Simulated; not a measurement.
# Lu2Cd2Cs2Se6, PBE: a self-consistent calculation at fixed positions

Program: an electronic-structure code (development build), plane waves with its own PAW datasets. The cell is a known structure type with other elements put in, then strained and with its atoms displaced. It was generated, and needn't be a real material.

## Input

Lengths are in Å, energies in eV and positions fractional. Keys for the starting density, mixing and convergence are left out.

```yaml
crystal:
  lattice:
    - [4.364298, 0.005434, 0.011193]
    - [2.172393, -7.936752, 0.105494]
    - [-0.029138, 0.144843, -11.491986]
  atoms:
    - { symbol: Lu, position: [0.059985, 0.991265, 0.986978] }
    - { symbol: Lu, position: [0.060805, 0.976004, 0.48581] }
    - { symbol: Cd, position: [0.477631, 0.04103, 0.72805] }
    - { symbol: Cd, position: [0.441091, 0.943225, 0.276964] }
    - { symbol: Cs, position: [0.674095, 0.545666, 0.746493] }
    - { symbol: Cs, position: [0.264914, 0.467169, 0.268718] }
    - { symbol: Se, position: [0.090186, 0.875627, 0.748045] }
    - { symbol: Se, position: [0.989923, 0.140839, 0.262874] }
    - { symbol: Se, position: [0.316494, 0.236352, 0.948273] }
    - { symbol: Se, position: [0.599285, 0.73943, 0.425424] }
    - { symbol: Se, position: [0.6068, 0.763048, 0.067989] }
    - { symbol: Se, position: [0.394619, 0.269341, 0.548611] }
kpoints:
  mp_grid: { grid: [4, 3, 2], shift: [0.5, 0.5, 0.0] }
magnetization:
  spin_polarized: false
scf:
  occupations: { method: fermi_dirac }
  lower_state_search: "off"
hamiltonian:
  pseudopotentials: { kind: paw }
  xc: pbe
basis:
  ecutwfc: 420
```

## Result

- Free energy: -90142.0889 eV per cell, -7511.8407 eV per atom (its zero depends on the PAW datasets)
- Energy extrapolated to zero smearing: -90142.0889 eV per cell
- Valence electrons: 204
- k-points at the start of the run: 12
- Spin: not polarised

Electrons near each atom are the smooth valence density's integral over a sphere (radii in Å: Lu 1.40, Cd 1.40, Cs 1.40, Se 1.40). The spheres may overlap, only waves up to 11 Å⁻¹ are summed, and the values aren't ionic charges.

| Atom | Electrons |
|---|---|
| Lu 1 | 22.74 |
| Lu 2 | 22.70 |
| Cd 3 | 18.76 |
| Cd 4 | 19.11 |
| Cs 5 | 6.69 |
| Cs 6 | 6.70 |
| Se 7 | 15.17 |
| Se 8 | 15.28 |
| Se 9 | 15.00 |
| Se 10 | 15.15 |
| Se 11 | 14.98 |
| Se 12 | 14.89 |

Long-wave Fourier components of the smooth valence density, as its integral over the cell times exp(-iG·r), in electrons:

| h k l | d, Å | Re | Im |
|---|---|---|---|
| 0 0 1 | 11.489 | -8.22 | -3.84 |
| 0 1 0 | 7.938 | 87.2 | 5.98 |
| 0 1 -1 | 6.609 | -7.97 | -2.76 |
| 0 1 1 | 6.455 | 7.72 | 0.22 |
| 0 0 2 | 5.745 | 9.85 | 12.8 |
| 0 1 -2 | 4.710 | 4.39 | -9.87 |
| 0 1 2 | 4.599 | 0.84 | 6.28 |
| 1 0 0 | 4.211 | -8.84 | -33.9 |
| 1 1 0 | 4.205 | -2.40 | -31.7 |
| 0 2 0 | 3.969 | 19.0 | 11.3 |
| 1 1 -1 | 3.964 | 23.8 | -7.15 |
| 1 0 1 | 3.956 | 16.5 | -1.80 |
| 1 0 -1 | 3.951 | 0.19 | -0.61 |
| 1 1 1 | 3.934 | -32.3 | -3.25 |

This state isn't known to be the ground state.
